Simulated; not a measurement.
# Sb4Rh3Mn4, PBE: a self-consistent calculation at fixed positions

Program: an electronic-structure code (development build), plane waves with its own PAW datasets. The cell is a crystal's, with a point defect. It was generated, and needn't be a real material.

## Input

Lengths are in Å, energies in eV and positions fractional. Keys for the starting density, mixing and convergence are left out.

```yaml
crystal:
  lattice:
    - [-3.138627, -0.016689, 3.147521]
    - [3.096034, -6.348446, 3.138306]
    - [3.160055, 6.379088, 3.13557]
  atoms:
    - { symbol: Sb, position: [0.016577, 0.948716, 0.00288] }
    - { symbol: Sb, position: [0.035795, 0.483693, 0.483414] }
    - { symbol: Sb, position: [0.473292, 0.994308, 0.518871] }
    - { symbol: Sb, position: [0.522302, 0.494916, 0.010405] }
    - { symbol: Rh, position: [0.965114, 0.080715, 0.328864] }
    - { symbol: Rh, position: [0.994866, 0.579997, 0.880069] }
    - { symbol: Rh, position: [0.47219, 0.623321, 0.325075] }
    - { symbol: Mn, position: [0.971812, 0.242311, 0.737472] }
    - { symbol: Mn, position: [0.040299, 0.780527, 0.276974] }
    - { symbol: Mn, position: [0.44827, 0.256927, 0.251964] }
    - { symbol: Mn, position: [0.487226, 0.762509, 0.741032] }
kpoints:
  mp_grid: { grid: [4, 3, 3], shift: [0.5, 0.5, 0.5] }
magnetization:
  spin_polarized: false
scf:
  occupations: { method: fermi_dirac }
  lower_state_search: "off"
hamiltonian:
  pseudopotentials: { kind: paw }
  xc: pbe
basis:
  ecutwfc: 420
```

## Result

- Free energy: -60732.9544 eV per cell, -5521.1777 eV per atom (its zero depends on the PAW datasets)
- Energy extrapolated to zero smearing: -60732.4300 eV per cell
- Valence electrons: 171
- k-points at the start of the run: 18
- Spin: not polarised

Electrons near each atom are the smooth valence density's integral over a sphere (radii in Å: Sb 1.40, Rh 1.40, Mn 1.40). The spheres may overlap, only waves up to 11 Å⁻¹ are summed, and the values aren't ionic charges.

| Atom | Electrons |
|---|---|
| Sb 1 | 13.17 |
| Sb 2 | 13.01 |
| Sb 3 | 13.05 |
| Sb 4 | 13.30 |
| Rh 5 | 16.46 |
| Rh 6 | 16.30 |
| Rh 7 | 16.51 |
| Mn 8 | 14.02 |
| Mn 9 | 14.60 |
| Mn 10 | 14.07 |
| Mn 11 | 13.94 |

Long-wave Fourier components of the smooth valence density, as its integral over the cell times exp(-iG·r), in electrons:

| h k l | d, Å | Re | Im |
|---|---|---|---|
| 0 0 1 | 7.295 | -7.35 | -17.7 |
| 0 1 0 | 7.248 | -7.99 | 13.5 |
| 0 1 -1 | 6.364 | -9.74 | 14.7 |
| 1 0 0 | 4.445 | 13.4 | -8.96 |
| 0 1 1 | 4.430 | -13.3 | -1.10 |
| 0 1 -2 | 3.837 | 6.78 | 13.9 |
| 0 2 -1 | 3.816 | 11.9 | 9.29 |
| 1 1 0 | 3.800 | 15.7 | -5.95 |
| 1 0 -1 | 3.799 | 14.7 | -1.90 |
| 1 0 1 | 3.792 | -0.43 | 11.6 |
| 1 -1 0 | 3.778 | 5.58 | 8.55 |
| 1 1 -1 | 3.657 | -10.3 | 37.5 |
| 0 0 2 | 3.647 | -18.2 | 31.5 |
| 1 -1 1 | 3.631 | -0.12 | -49.8 |

This state isn't known to be the ground state.
